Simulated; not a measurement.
# Te2I2Bi2Lu2H4, a composed functional: a self-consistent calculation at fixed positions

Program: an electronic-structure code (development build), plane waves with its own PAW datasets. The cell is a stack of two films. It was generated, and needn't be a real material.

## Input

Lengths are in Å, energies in eV and positions fractional. Keys for the starting density, mixing and convergence are left out.

```yaml
crystal:
  lattice:
    - [4.080399, -0.07058, -0.009002]
    - [1.979076, 3.506083, -0.032628]
    - [-0.049623, -0.179032, 22.356287]
  atoms:
    - { symbol: Te, position: [0.671744, 0.101136, 0.321154] }
    - { symbol: Te, position: [0.657574, 0.110602, 0.702788] }
    - { symbol: I, position: [0.991331, 0.431475, 0.05777] }
    - { symbol: I, position: [0.993733, 0.441805, 0.43709] }
    - { symbol: Bi, position: [0.326405, 0.785867, 0.16366] }
    - { symbol: Bi, position: [0.321228, 0.770169, 0.545994] }
    - { symbol: Lu, position: [0.845562, 0.12404, 0.861627] }
    - { symbol: Lu, position: [0.177906, 0.469473, 0.968404] }
    - { symbol: H, position: [0.841203, 0.132791, 0.779797] }
    - { symbol: H, position: [0.155347, 0.470662, 0.891862] }
    - { symbol: H, position: [0.489609, 0.798591, 0.836426] }
    - { symbol: H, position: [0.839998, 0.125751, 0.94428] }
kpoints:
  mp_grid: { grid: [5, 5, 1], shift: [0.0, 0.5, 0.5] }
magnetization:
  spin_polarized: false
scf:
  occupations: { method: fermi_dirac }
  lower_state_search: "off"
hamiltonian:
  pseudopotentials: { kind: paw }
  xc:
    exchange: { pbe: { weight: 1.0, kappa: 0.677, mu: 0.1858 } }
    correlation: lyp
basis:
  ecutwfc: 420
```

## Result

- Free energy: -82872.2502 eV per cell, -6906.0209 eV per atom (its zero depends on the PAW datasets)
- Energy extrapolated to zero smearing: -82872.1122 eV per cell
- Valence electrons: 150
- k-points at the start of the run: 13
- Spin: not polarised

Electrons near each atom are the smooth valence density's integral over a sphere (radii in Å: Te 1.40, I 1.40, Bi 1.40, Lu 1.40, H 0.66). The spheres may overlap, only waves up to 11 Å⁻¹ are summed, and the values aren't ionic charges.

| Atom | Electrons |
|---|---|
| Te 1 | 13.83 |
| Te 2 | 13.90 |
| I 3 | 15.57 |
| I 4 | 14.98 |
| Bi 5 | 12.64 |
| Bi 6 | 12.59 |
| Lu 7 | 22.90 |
| Lu 8 | 23.56 |
| H 9 | 0.71 |
| H 10 | 0.76 |
| H 11 | 0.62 |
| H 12 | 0.71 |

Long-wave Fourier components of the smooth valence density, as its integral over the cell times exp(-iG·r), in electrons:

| h k l | d, Å | Re | Im |
|---|---|---|---|
| 0 0 1 | 22.354 | 24.9 | 6.57 |
| 0 0 2 | 11.177 | 24.3 | 19.8 |
| 0 0 3 | 7.451 | 2.81 | 1.33 |
| 0 0 4 | 5.588 | -3.99 | 6.92 |
| 0 0 5 | 4.471 | -12.8 | 2.92 |
| 0 0 6 | 3.726 | 20.7 | -14.1 |
| 1 0 0 | 3.588 | 23.3 | 2.08 |
| 1 0 1 | 3.545 | 7.84 | -6.37 |
| 1 0 -1 | 3.541 | 34.0 | -11.9 |
| 0 1 0 | 3.539 | -5.89 | -21.2 |
| 0 1 -1 | 3.505 | -28.6 | -25.7 |
| 0 1 1 | 3.487 | -1.93 | 0.98 |
| 1 1 0 | 3.482 | 4.33 | 18.7 |
| 1 1 -1 | 3.447 | 9.59 | -5.47 |

This state isn't known to be the ground state.
